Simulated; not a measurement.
# Nd4Se3O4, PBE: a self-consistent calculation at fixed positions

Program: an electronic-structure code (development build), plane waves with its own PAW datasets. The cell is strained, with displaced atoms. It was generated, and needn't be a real material.

## Input

Lengths are in Å, energies in eV and positions fractional. Keys for the starting density, mixing and convergence are left out.

```yaml
crystal:
  lattice:
    - [-8.31732, -0.100241, 0.172349]
    - [-0.047275, -4.01208, -0.165397]
    - [-0.107044, 2.271959, 6.396531]
  atoms:
    - { symbol: Nd, position: [0.996481, 0.009414, 0.005071] }
    - { symbol: Nd, position: [0.492097, 0.004578, 0.02815] }
    - { symbol: Nd, position: [0.764386, 0.671349, 0.35541] }
    - { symbol: Nd, position: [0.240457, 0.675449, 0.37009] }
    - { symbol: Se, position: [0.647995, 0.354368, 0.727532] }
    - { symbol: Se, position: [0.361293, 0.358949, 0.709317] }
    - { symbol: Se, position: [0.003538, 0.312466, 0.628691] }
    - { symbol: O, position: [0.753958, 0.078547, 0.175313] }
    - { symbol: O, position: [0.254248, 0.091895, 0.17427] }
    - { symbol: O, position: [0.003472, 0.585255, 0.180037] }
    - { symbol: O, position: [0.503131, 0.618862, 0.225307] }
kpoints:
  mp_grid: { grid: [2, 5, 3], shift: [0.0, 0.5, 0.5] }
magnetization:
  spin_polarized: false
scf:
  occupations: { method: fermi_dirac }
  lower_state_search: "off"
hamiltonian:
  pseudopotentials: { kind: paw }
  xc: pbe
basis:
  ecutwfc: 420
```

## Result

- Free energy: -48013.8654 eV per cell, -4364.8969 eV per atom (its zero depends on the PAW datasets)
- Energy extrapolated to zero smearing: -48012.7321 eV per cell
- Valence electrons: 128
- k-points at the start of the run: 16
- Spin: not polarised

Electrons near each atom are the smooth valence density's integral over a sphere (radii in Å: Nd 1.40, Se 1.40, O 0.95). The spheres may overlap, only waves up to 11 Å⁻¹ are summed, and the values aren't ionic charges.

| Atom | Electrons |
|---|---|
| Nd 1 | 11.67 |
| Nd 2 | 11.71 |
| Nd 3 | 11.65 |
| Nd 4 | 11.62 |
| Se 5 | 15.10 |
| Se 6 | 15.09 |
| Se 7 | 15.05 |
| O 8 | 5.71 |
| O 9 | 5.72 |
| O 10 | 5.74 |
| O 11 | 5.67 |

Long-wave Fourier components of the smooth valence density, as its integral over the cell times exp(-iG·r), in electrons:

| h k l | d, Å | Re | Im |
|---|---|---|---|
| 1 0 0 | 8.310 | -1.77 | -0.17 |
| 0 0 1 | 6.293 | 0.51 | -1.65 |
| 1 0 1 | 5.124 | -5.55 | -4.25 |
| 1 0 -1 | 4.916 | -5.53 | 7.62 |
| 2 0 0 | 4.155 | 7.25 | 1.72 |
| 0 1 -1 | 3.909 | -10.2 | 15.2 |
| 0 1 0 | 3.723 | -10.5 | -15.9 |
| 1 1 -1 | 3.554 | 4.36 | -4.61 |
| 2 0 1 | 3.538 | 17.8 | 12.9 |
| 1 -1 1 | 3.520 | 3.85 | 0.39 |
| 1 1 0 | 3.446 | 3.40 | 0.36 |
| 2 0 -1 | 3.401 | 15.0 | -12.5 |
| 1 -1 0 | 3.352 | 3.37 | -0.52 |
| 0 0 2 | 3.147 | -22.5 | -21.5 |

This state isn't known to be the ground state.
